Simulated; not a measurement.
# SrGa, a composed functional: a self-consistent calculation at fixed positions

Program: an electronic-structure code (development build), plane waves with its own PAW datasets. The cell is a known structure type with other elements put in, then strained and with its atoms displaced. It was generated, and needn't be a real material.

## Input

Lengths are in Å, energies in eV and positions fractional. Keys for the starting density, mixing and convergence are left out.

```yaml
crystal:
  lattice:
    - [-0.023432, 2.975998, 3.006747]
    - [2.976251, -0.0198, 3.003115]
    - [2.990511, 2.986626, -0.03406]
  atoms:
    - { symbol: Sr, position: [0.983977, 0.011877, 0.02335] }
    - { symbol: Ga, position: [0.499235, 0.4865, 0.507291] }
kpoints:
  mp_grid: { grid: [3, 3, 3], shift: [0, 0, 0] }
magnetization:
  spin_polarized: false
scf:
  occupations: { method: fermi_dirac }
hamiltonian:
  pseudopotentials: { kind: paw }
  xc:
    exchange: pbe
    correlation: pbe
    exx: { coeff: 0.42, omega: 0.335 }
basis:
  ecutwfc: 420
```

## Result

The hybrid ran on the mesh above. Its free energy and density were then corrected to a 5×5×5 mesh, by adding the change that a PBE run showed between the two meshes.

- Free energy: -7331.7224 eV per cell, -3665.8612 eV per atom (its zero depends on the PAW datasets)
- Valence electrons: 23
- k-points at the start of the run: 14
- Spin: not polarised

Electrons near each atom are the smooth valence density's integral over a sphere (radii in Å: Sr 1.40, Ga 1.40). The spheres may overlap, only waves up to 11 Å⁻¹ are summed, and the values aren't ionic charges.

| Atom | Electrons |
|---|---|
| Sr 1 | 8.14 |
| Ga 2 | 11.95 |

Long-wave Fourier components of the smooth valence density, as its integral over the cell times exp(-iG·r), in electrons:

| h k l | d, Å | Re | Im |
|---|---|---|---|
| 0 0 1 | 3.490 | -4.40 | -0.35 |
| 1 0 0 | 3.473 | -4.39 | 0.50 |
| 0 1 0 | 3.468 | -4.34 | -1.23 |
| 1 1 1 | 3.438 | -4.40 | -1.07 |
| 1 1 0 | 3.022 | 13.6 | 0.94 |
| 0 1 1 | 2.995 | 13.5 | -0.62 |
| 1 0 1 | 2.991 | 13.5 | -0.58 |
| 1 0 -1 | 2.141 | 9.96 | 1.04 |
| 0 1 -1 | 2.137 | 9.96 | 1.15 |
| 1 -1 0 | 2.120 | 9.91 | -0.11 |
| 2 1 1 | 2.115 | 9.92 | 0.30 |
| 1 2 1 | 2.114 | 9.83 | 0.41 |
| 1 1 2 | 2.113 | 9.83 | -0.72 |
| 1 1 -1 | 1.830 | -4.60 | -0.56 |

This state isn't known to be the ground state.
